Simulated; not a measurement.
# Br8Th2, BLYP: a self-consistent calculation at fixed positions

Program: an electronic-structure code (development build), plane waves with its own PAW datasets. The cell is a known structure type with other elements put in, at an estimated volume. It was generated, and needn't be a real material.

## Input

Lengths are in Å, energies in eV and positions fractional. Keys for the starting density, mixing and convergence are left out.

```yaml
crystal:
  lattice:
    - [-4.487082, 4.487082, 3.947215]
    - [4.487082, -4.487082, 3.947215]
    - [4.487082, 4.487082, -3.947215]
  atoms:
    - { symbol: Br, position: [0.3625, 0.7992, 0.5633] }
    - { symbol: Br, position: [0.7992, 0.7359, 0.4367] }
    - { symbol: Br, position: [0.7359, 0.7992, 0.9367] }
    - { symbol: Br, position: [0.7992, 0.3625, 0.0633] }
    - { symbol: Br, position: [0.6375, 0.2008, 0.4367] }
    - { symbol: Br, position: [0.2008, 0.6375, 0.9367] }
    - { symbol: Br, position: [0.2641, 0.2008, 0.0633] }
    - { symbol: Br, position: [0.2008, 0.2641, 0.5633] }
    - { symbol: Th, position: [0.875, 0.125, 0.75] }
    - { symbol: Th, position: [0.125, 0.875, 0.25] }
kpoints:
  mp_grid: { grid: [3, 3, 3], shift: [0.5, 0.5, 0.5] }
magnetization:
  spin_polarized: false
scf:
  occupations: { method: fermi_dirac, width: 0.0123 }
  lower_state_search: "off"
hamiltonian:
  pseudopotentials: { kind: paw }
  xc: blyp
total_charge: -1
basis:
  ecutwfc: 420
```

## Result

- Free energy: -48898.5262 eV per cell, -4889.8526 eV per atom (its zero depends on the PAW datasets)
- Energy extrapolated to zero smearing: -48898.5217 eV per cell
- Valence electrons: 81
- k-points at the start of the run: 6
- Spin: not polarised

Electrons near each atom are the smooth valence density's integral over a sphere (radii in Å: Br 1.40, Th 1.40). The spheres may overlap, only waves up to 11 Å⁻¹ are summed, and the values aren't ionic charges.

| Atom | Electrons |
|---|---|
| Br 1 | 6.19 |
| Br 2 | 6.19 |
| Br 3 | 6.19 |
| Br 4 | 6.19 |
| Br 5 | 6.19 |
| Br 6 | 6.19 |
| Br 7 | 6.19 |
| Br 8 | 6.19 |
| Th 9 | 8.58 |
| Th 10 | 8.58 |

Long-wave Fourier components of the smooth valence density, as its integral over the cell times exp(-iG·r), in electrons:

| h k l | d, Å | Re | Im |
|---|---|---|---|
| 0 1 0 | 5.927 | 10.6 | 0.00 |
| 0 1 -1 | 5.927 | -10.6 | 0.00 |
| 1 0 0 | 5.927 | 10.6 | 0.00 |
| 1 0 -1 | 5.927 | 10.6 | 0.00 |
| 1 -1 1 | 4.487 | -19.2 | 0.00 |
| 1 -1 -1 | 4.487 | 19.2 | 0.00 |
| 0 1 1 | 3.578 | -1.49 | 0.00 |
| 0 1 -2 | 3.578 | 1.49 | 0.00 |
| 1 0 1 | 3.578 | 1.49 | 0.00 |
| 1 0 -2 | 3.578 | 1.49 | 0.00 |
| 1 -2 0 | 3.578 | 1.49 | 0.00 |
| 1 -2 1 | 3.578 | 1.49 | 0.00 |
| 2 -1 0 | 3.578 | 1.49 | 0.00 |
| 2 -1 -1 | 3.578 | -1.49 | 0.00 |

This state isn't known to be the ground state.
